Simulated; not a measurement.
# Na3SO3F, a composed functional: a self-consistent calculation at fixed positions

Program: an electronic-structure code (development build), plane waves with its own PAW datasets. The cell is a crystal's, with a point defect. It was generated, and needn't be a real material.

## Input

Lengths are in Å, energies in eV and positions fractional. Keys for the starting density, mixing and convergence are left out.

```yaml
crystal:
  lattice:
    - [4.719433, 0.009144, 0.008134]
    - [-0.139105, 4.720433, -0.012379]
    - [-0.140415, -0.165499, 4.699927]
  atoms:
    - { symbol: Na, position: [0.534012, 0.464903, 0.009991] }
    - { symbol: Na, position: [0.976793, 0.503014, 0.498516] }
    - { symbol: Na, position: [0.45287, 0.990551, 0.488053] }
    - { symbol: S, position: [0.498154, 0.509412, 0.503672] }
    - { symbol: O, position: [0.291728, 0.287593, 0.316988] }
    - { symbol: O, position: [0.302867, 0.658122, 0.661794] }
    - { symbol: O, position: [0.696027, 0.336748, 0.669184] }
    - { symbol: F, position: [0.018004, 0.998466, 0.995377] }
kpoints:
  mp_grid: { grid: [2, 2, 2], shift: [0, 0, 0] }
magnetization:
  spin_polarized: false
scf:
  occupations: { method: fermi_dirac }
hamiltonian:
  pseudopotentials: { kind: paw }
  xc: { exchange: pbe, correlation: pbe, exx: { coeff: 0.316 } }
basis:
  ecutwfc: 420
```

## Result

The hybrid ran on the mesh above. Its free energy and density were then corrected to a 4×4×4 mesh, by adding the change that a PBE run showed between the two meshes.

- Free energy: -7869.1023 eV per cell, -983.6378 eV per atom (its zero depends on the PAW datasets)
- Valence electrons: 58
- k-points at the start of the run: 8
- Spin: not polarised

Electrons near each atom are the smooth valence density's integral over a sphere (radii in Å: Na 1.40, S 1.32, O 0.95, F 0.96). The spheres may overlap, only waves up to 11 Å⁻¹ are summed, and the values aren't ionic charges.

| Atom | Electrons |
|---|---|
| Na 1 | 9.15 |
| Na 2 | 9.99 |
| Na 3 | 9.51 |
| S 4 | 9.15 |
| O 5 | 5.92 |
| O 6 | 6.22 |
| O 7 | 6.12 |
| F 8 | 6.68 |

Long-wave Fourier components of the smooth valence density, as its integral over the cell times exp(-iG·r), in electrons:

| h k l | d, Å | Re | Im |
|---|---|---|---|
| 0 1 0 | 4.717 | -11.9 | -6.18 |
| 1 0 0 | 4.716 | -9.64 | -5.56 |
| 0 0 1 | 4.700 | -12.8 | 3.47 |
| 0 1 -1 | 3.394 | 9.42 | 2.80 |
| 1 -1 0 | 3.384 | 0.37 | -6.29 |
| 1 0 -1 | 3.379 | 8.36 | 4.37 |
| 1 1 0 | 3.288 | 7.30 | -1.63 |
| 1 0 1 | 3.281 | -0.54 | 3.35 |
| 0 1 1 | 3.268 | 0.93 | -3.60 |
| 1 1 -1 | 2.755 | 17.9 | -9.02 |
| 1 -1 1 | 2.754 | 22.3 | -9.47 |
| 1 -1 -1 | 2.738 | 22.9 | 7.28 |
| 1 1 1 | 2.637 | 20.7 | 12.5 |
| 0 2 0 | 2.359 | 16.9 | 4.37 |

This state isn't known to be the ground state.
